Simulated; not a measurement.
# Ni2Cr2, a composed functional: a self-consistent calculation at fixed positions

Program: an electronic-structure code (development build), plane waves with its own PAW datasets. The cell is a known structure type with other elements put in, at an estimated volume. It was generated, and needn't be a real material.

## Input

Lengths are in Å, energies in eV and positions fractional. Keys for the starting density, mixing and convergence are left out.

```yaml
crystal:
  lattice:
    - [3.12295394, 0.0, 0.0]
    - [-1.56147748, 2.7045605, 0.0]
    - [0.0, 0.0, 4.86907298]
  atoms:
    - { symbol: Ni, position: [0.0, 0.0, 0.0], spin: 2.0 }
    - { symbol: Ni, position: [0.0, 0.0, 0.5], spin: -2.0 }
    - { symbol: Cr, position: [0.3333, 0.6667, 0.25], spin: 3.0 }
    - { symbol: Cr, position: [0.6666, 0.3333, 0.75], spin: -3.0 }
kpoints:
  mp_grid: { grid: [7, 7, 4], shift: [0, 0, 0] }
magnetization:
  spin_polarized: true
scf:
  occupations: { method: fermi_dirac }
hamiltonian:
  pseudopotentials: { kind: paw }
  xc:
    exchange: pbe
    correlation: pbe
    exx: { coeff: 0.458, omega: 0.242 }
basis:
  ecutwfc: 420
```

## Result

- Free energy: -18418.8997 eV per cell, -4604.7249 eV per atom (its zero depends on the PAW datasets)
- Energy extrapolated to zero smearing: -18418.8945 eV per cell
- Valence electrons: 64
- k-points at the start of the run: 99
- Spin: collinear
- Total spin moment of the cell: about 0.0 μB

Electrons near each atom are the smooth valence density's integral over a sphere (radii in Å: Ni 1.38, Cr 1.40). The spheres may overlap, only waves up to 11 Å⁻¹ are summed, and the values aren't ionic charges. The spin moments are the program's own, from other spheres that don't overlap.

| Atom | Electrons | Spin moment, μB |
|---|---|---|
| Ni 1 | 19.08 | 0.00 |
| Ni 2 | 19.08 | 0.00 |
| Cr 3 | 14.30 | 2.79 |
| Cr 4 | 14.30 | -2.79 |

Long-wave Fourier components of the smooth valence density, as its integral over the cell times exp(-iG·r), in electrons:

| h k l | d, Å | Re | Im |
|---|---|---|---|
| 0 1 0 | 2.705 | 17.4 | 0.00 |
| 1 -1 0 | 2.705 | 17.4 | 0.00 |
| 1 0 0 | 2.705 | 17.4 | 0.00 |
| 0 0 2 | 2.434 | 8.24 | 0.00 |
| 0 1 1 | 2.364 | 13.5 | 0.00 |
| 0 1 -1 | 2.364 | -13.5 | 0.00 |
| 1 -1 1 | 2.364 | 13.5 | 0.00 |
| 1 -1 -1 | 2.364 | -13.5 | 0.00 |
| 1 0 1 | 2.364 | -13.5 | 0.00 |
| 1 0 -1 | 2.364 | 13.5 | 0.00 |
| 0 1 2 | 1.809 | 25.2 | 0.00 |
| 0 1 -2 | 1.809 | 25.2 | 0.00 |
| 1 -1 2 | 1.809 | 25.2 | 0.00 |
| 1 -1 -2 | 1.809 | 25.2 | 0.00 |

This state isn't known to be the ground state.
